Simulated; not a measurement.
# Pd3Tl3Y3, PBE: a self-consistent calculation at fixed positions

Program: an electronic-structure code (development build), plane waves with its own PAW datasets. The cell matches entry 1523613 of the Crystallography Open Database, at 0.972 times its volume per atom.

## Input

Lengths are in Å, energies in eV and positions fractional. Keys for the starting density, mixing and convergence are left out.

```yaml
crystal:
  lattice:
    - [3.838007, 6.647618, 0.0]
    - [-3.838007, 6.647618, 0.0]
    - [0.0, 0.0, 3.71615]
  atoms:
    - { symbol: Pd, position: [0.0, 0.0, 0.5] }
    - { symbol: Tl, position: [0.245, 0.755, 0.0] }
    - { symbol: Tl, position: [0.755, 1.0, 0.0] }
    - { symbol: Tl, position: [0.0, 0.245, 0.0] }
    - { symbol: Pd, position: [0.3333, 0.3334, 0.0] }
    - { symbol: Pd, position: [0.6667, 0.6666, 0.0] }
    - { symbol: "Y", position: [0.585, 0.415, 0.5] }
    - { symbol: "Y", position: [0.415, 0.0, 0.5] }
    - { symbol: "Y", position: [1.0, 0.585, 0.5] }
kpoints:
  mp_grid: { grid: [3, 3, 5], shift: [0.0, 0.0, 0.0] }
magnetization:
  spin_polarized: false
scf:
  occupations: { method: fermi_dirac }
  lower_state_search: "off"
hamiltonian:
  pseudopotentials: { kind: paw }
  xc: pbe
basis:
  ecutwfc: 420
```

## Result

- Free energy: -66802.2366 eV per cell, -7422.4707 eV per atom (its zero depends on the PAW datasets)
- Energy extrapolated to zero smearing: -66802.1213 eV per cell
- Valence electrons: 126
- k-points at the start of the run: 12
- Spin: not polarised

Electrons near each atom are the smooth valence density's integral over a sphere (radii in Å: Pd 1.40, Tl 1.40, Y 1.40). The spheres may overlap, only waves up to 11 Å⁻¹ are summed, and the values aren't ionic charges.

| Atom | Electrons |
|---|---|
| Pd 1 | 17.63 |
| Tl 2 | 11.53 |
| Tl 3 | 11.53 |
| Tl 4 | 11.53 |
| Pd 5 | 17.37 |
| Pd 6 | 17.37 |
| Y 7 | 8.88 |
| Y 8 | 8.88 |
| Y 9 | 8.88 |

Long-wave Fourier components of the smooth valence density, as its integral over the cell times exp(-iG·r), in electrons:

| h k l | d, Å | Re | Im |
|---|---|---|---|
| 0 1 0 | 6.648 | 5.33 | 0.00 |
| 1 0 0 | 6.648 | 5.34 | 0.00 |
| 1 1 0 | 6.648 | 5.34 | 0.00 |
| 1 -1 0 | 3.838 | 24.7 | 4.13 |
| 1 2 0 | 3.838 | 24.7 | 4.13 |
| 2 1 0 | 3.838 | 24.7 | -4.13 |
| 0 0 1 | 3.716 | 19.4 | 0.00 |
| 0 2 0 | 3.324 | 3.81 | 0.00 |
| 2 0 0 | 3.324 | 3.79 | 0.00 |
| 2 2 0 | 3.324 | 3.79 | 0.00 |
| 0 1 1 | 3.244 | -12.8 | 0.00 |
| 0 1 -1 | 3.244 | -12.8 | 0.00 |
| 1 0 1 | 3.244 | -12.7 | 0.00 |
| 1 0 -1 | 3.244 | -12.7 | 0.00 |

This state isn't known to be the ground state.
